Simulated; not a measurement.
# Ag3Ca3P3, r2SCAN: a self-consistent calculation at fixed positions

Program: an electronic-structure code (development build), plane waves with its own PAW datasets. The cell is a known structure type with other elements put in, at an estimated volume. It was generated, and needn't be a real material.

## Input

Lengths are in Å, energies in eV and positions fractional. Keys for the starting density, mixing and convergence are left out.

```yaml
crystal:
  lattice:
    - [7.108781, 0.0, 0.0]
    - [-3.55439, 6.156388, 0.0]
    - [0.0, 0.0, 4.213561]
  atoms:
    - { symbol: Ag, position: [0.2492, 0.0, 0.0] }
    - { symbol: Ag, position: [0.7508, 0.7508, 0.0] }
    - { symbol: Ag, position: [0.0, 0.2492, 0.0] }
    - { symbol: Ca, position: [0.5854, 0.0, 0.5] }
    - { symbol: Ca, position: [0.4146, 0.4146, 0.5] }
    - { symbol: Ca, position: [0.0, 0.5854, 0.5] }
    - { symbol: P, position: [0.3333, 0.6667, 0.0] }
    - { symbol: P, position: [0.6667, 0.3333, 0.0] }
    - { symbol: P, position: [0.0, 0.0, 0.5] }
kpoints:
  mp_grid: { grid: [3, 3, 4], shift: [0.0, 0.0, 0.5] }
magnetization:
  spin_polarized: false
scf:
  occupations: { method: fermi_dirac }
  lower_state_search: "off"
hamiltonian:
  pseudopotentials: { kind: paw }
  xc: r2scan
basis:
  ecutwfc: 500
```

## Result

- Free energy: -30562.2353 eV per cell, -3395.8039 eV per atom (its zero depends on the PAW datasets)
- Energy extrapolated to zero smearing: -30562.2352 eV per cell
- Valence electrons: 102
- k-points at the start of the run: 8
- Spin: not polarised

Electrons near each atom are the smooth valence density's integral over a sphere (radii in Å: Ag 1.40, Ca 1.40, P 1.39). The spheres may overlap, only waves up to 11 Å⁻¹ are summed, and the values aren't ionic charges.

| Atom | Electrons |
|---|---|
| Ag 1 | 18.09 |
| Ag 2 | 18.09 |
| Ag 3 | 18.09 |
| Ca 4 | 8.45 |
| Ca 5 | 8.45 |
| Ca 6 | 8.45 |
| P 7 | 4.51 |
| P 8 | 4.51 |
| P 9 | 4.48 |

Long-wave Fourier components of the smooth valence density, as its integral over the cell times exp(-iG·r), in electrons:

| h k l | d, Å | Re | Im |
|---|---|---|---|
| 0 1 0 | 6.156 | 11.2 | 0.00 |
| 1 0 0 | 6.156 | 11.2 | 0.00 |
| 1 -1 0 | 6.156 | 11.2 | 0.00 |
| 0 0 1 | 4.214 | 27.7 | 0.00 |
| 1 1 0 | 3.554 | -14.3 | -15.9 |
| 1 -2 0 | 3.554 | -14.3 | -15.9 |
| 2 -1 0 | 3.554 | -14.3 | 15.9 |
| 0 1 1 | 3.477 | 13.7 | 0.00 |
| 0 1 -1 | 3.477 | 13.7 | 0.00 |
| 1 0 1 | 3.477 | 13.7 | 0.00 |
| 1 0 -1 | 3.477 | 13.7 | 0.00 |
| 1 -1 1 | 3.477 | 13.7 | 0.00 |
| 1 -1 -1 | 3.477 | 13.7 | 0.00 |
| 0 2 0 | 3.078 | -1.83 | 0.00 |

This state isn't known to be the ground state.
